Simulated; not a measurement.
# In4N4, a composed functional: a self-consistent calculation at fixed positions

Program: an electronic-structure code (development build), plane waves with its own PAW datasets. The cell is strained, with displaced atoms. It was generated, and needn't be a real material.

## Input

Lengths are in Å, energies in eV and positions fractional. Keys for the starting density, mixing and convergence are left out.

```yaml
crystal:
  lattice:
    - [5.14968, 2.97531, 0.012762]
    - [-1.71281, 2.968814, -0.005449]
    - [0.014672, -0.001668, 5.525722]
  atoms:
    - { symbol: In, position: [0.161733, 0.507322, 0.993273] }
    - { symbol: In, position: [0.666422, 0.999303, 0.990195] }
    - { symbol: In, position: [0.340561, 0.007164, 0.508281] }
    - { symbol: In, position: [0.825133, 0.521403, 0.508154] }
    - { symbol: "N", position: [0.174494, 0.505844, 0.391915] }
    - { symbol: "N", position: [0.66176, 0.991199, 0.373882] }
    - { symbol: "N", position: [0.322136, 0.004367, 0.882526] }
    - { symbol: "N", position: [0.842418, 0.500019, 0.887717] }
kpoints:
  mp_grid: { grid: [3, 5, 3], shift: [0.0, 0.0, 0.5] }
magnetization:
  spin_polarized: false
scf:
  occupations: { method: fermi_dirac, width: 0.1252 }
  lower_state_search: "off"
hamiltonian:
  pseudopotentials: { kind: paw }
  xc:
    exchange: { pbe: { weight: 1.0, kappa: 1.034, mu: 0.1755 } }
    correlation: lda
basis:
  ecutwfc: 420
```

## Result

- Free energy: -24026.6813 eV per cell, -3003.3352 eV per atom (its zero depends on the PAW datasets)
- Energy extrapolated to zero smearing: -24026.6801 eV per cell
- Valence electrons: 72
- k-points at the start of the run: 23
- Spin: not polarised

Electrons near each atom are the smooth valence density's integral over a sphere (radii in Å: In 1.40, N 1.02). The spheres may overlap, only waves up to 11 Å⁻¹ are summed, and the values aren't ionic charges.

| Atom | Electrons |
|---|---|
| In 1 | 12.04 |
| In 2 | 11.91 |
| In 3 | 12.05 |
| In 4 | 11.90 |
| N 5 | 4.96 |
| N 6 | 5.02 |
| N 7 | 5.05 |
| N 8 | 5.07 |

Long-wave Fourier components of the smooth valence density, as the integral over the cell of the density times exp(-iG·r), in electrons:

| h k l | d, Å | Re | Im |
|---|---|---|---|
| 1 0 0 | 5.947 | -0.45 | 0.17 |
| 0 0 1 | 5.526 | 0.05 | 2.08 |
| 1 0 1 | 4.057 | 1.74 | 0.48 |
| 1 0 -1 | 4.040 | 1.18 | -0.53 |
| 0 1 0 | 3.428 | 0.07 | 1.41 |
| 2 0 0 | 2.974 | -21.9 | -0.33 |
| 1 1 0 | 2.970 | -23.2 | 0.72 |
| 1 -1 0 | 2.969 | -21.1 | -0.88 |
| 0 1 -1 | 2.917 | -0.11 | -0.54 |
| 0 1 1 | 2.909 | 0.35 | -0.62 |
| 0 0 2 | 2.763 | 29.5 | 13.2 |
| 2 0 1 | 2.623 | -6.70 | -16.0 |
| 1 -1 1 | 2.621 | 5.78 | 14.6 |
| 1 1 -1 | 2.617 | -6.22 | 15.2 |

This state isn't known to be the ground state.
